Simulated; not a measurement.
# In4Rh2Eu2RbZn4P3, a composed functional: a self-consistent calculation at fixed positions

Program: an electronic-structure code (development build), plane waves with its own PAW datasets. The cell is a stack of two films. It was generated, and needn't be a real material.

## Input

Lengths are in Å, energies in eV and positions fractional. Keys for the starting density, mixing and convergence are left out.

```yaml
crystal:
  lattice:
    - [4.348517, -0.037967, 0.001758]
    - [1.070318, 9.642724, -0.086244]
    - [0.003799, -0.084259, 9.383848]
  atoms:
    - { symbol: In, position: [0.468541, 0.866142, 0.0854] }
    - { symbol: In, position: [0.703716, 0.337373, 0.104804] }
    - { symbol: In, position: [0.549766, 0.733356, 0.394886] }
    - { symbol: In, position: [0.272556, 0.243825, 0.355882] }
    - { symbol: Rh, position: [0.671095, 0.433578, 0.376634] }
    - { symbol: Rh, position: [0.304519, 0.153612, 0.077134] }
    - { symbol: Eu, position: [0.096851, 0.564008, 0.175965] }
    - { symbol: Eu, position: [0.887364, 0.013429, 0.271708] }
    - { symbol: Rb, position: [0.029077, 0.348027, 0.608373] }
    - { symbol: Zn, position: [0.488482, 0.013902, 0.62605] }
    - { symbol: Zn, position: [0.007453, 0.01629, 0.836192] }
    - { symbol: Zn, position: [0.504662, 0.69554, 0.616795] }
    - { symbol: Zn, position: [0.993022, 0.695559, 0.838684] }
    - { symbol: P, position: [0.460884, 0.148802, 0.832679] }
    - { symbol: P, position: [0.515452, 0.56073, 0.829883] }
    - { symbol: P, position: [0.993747, 0.855291, 0.619214] }
kpoints:
  mp_grid: { grid: [4, 2, 2], shift: [0.5, 0.5, 0.5] }
magnetization:
  spin_polarized: false
scf:
  occupations: { method: fermi_dirac, width: 0.0107 }
  lower_state_search: standard
hamiltonian:
  pseudopotentials: { kind: paw }
  xc: { exchange: r2scan, correlation: pbe }
basis:
  ecutwfc: 500
```

## Result

- Free energy: -71673.4575 eV per cell, -4479.5911 eV per atom (its zero depends on the PAW datasets)
- Energy extrapolated to zero smearing: -71673.4568 eV per cell
- Valence electrons: 192
- k-points at the start of the run: 8
- Spin: not polarised

Electrons near each atom are the smooth valence density's integral over a sphere (radii in Å: In 1.40, Rh 1.40, Eu 1.40, Rb 1.40, Zn 1.40, P 1.39). The spheres may overlap, only waves up to 11 Å⁻¹ are summed, and the values aren't ionic charges.

| Atom | Electrons |
|---|---|
| In 1 | 11.38 |
| In 2 | 11.50 |
| In 3 | 11.66 |
| In 4 | 11.58 |
| Rh 5 | 16.22 |
| Rh 6 | 16.29 |
| Eu 7 | 14.65 |
| Eu 8 | 14.69 |
| Rb 9 | 7.58 |
| Zn 10 | 11.16 |
| Zn 11 | 11.12 |
| Zn 12 | 11.57 |
| Zn 13 | 11.09 |
| P 14 | 4.57 |
| P 15 | 4.35 |
| P 16 | 4.46 |

Long-wave Fourier components of the smooth valence density, as its integral over the cell times exp(-iG·r), in electrons:

| h k l | d, Å | Re | Im |
|---|---|---|---|
| 0 1 0 | 9.650 | 8.26 | -2.12 |
| 0 0 1 | 9.383 | 0.85 | -27.7 |
| 0 1 -1 | 6.788 | 33.0 | -19.9 |
| 0 1 1 | 6.668 | -9.08 | 5.76 |
| 0 2 0 | 4.825 | 3.22 | -11.1 |
| 0 0 2 | 4.691 | -14.9 | -9.19 |
| 1 0 0 | 4.326 | -11.8 | -0.99 |
| 0 2 -1 | 4.323 | -7.81 | -8.08 |
| 0 2 1 | 4.260 | 13.9 | -16.3 |
| 0 1 -2 | 4.249 | -1.73 | 3.17 |
| 0 1 2 | 4.190 | -4.25 | -12.9 |
| 1 1 0 | 4.107 | -8.81 | -15.8 |
| 1 0 1 | 3.933 | 20.5 | -8.09 |
| 1 0 -1 | 3.925 | 12.3 | -18.4 |

This state isn't known to be the ground state.
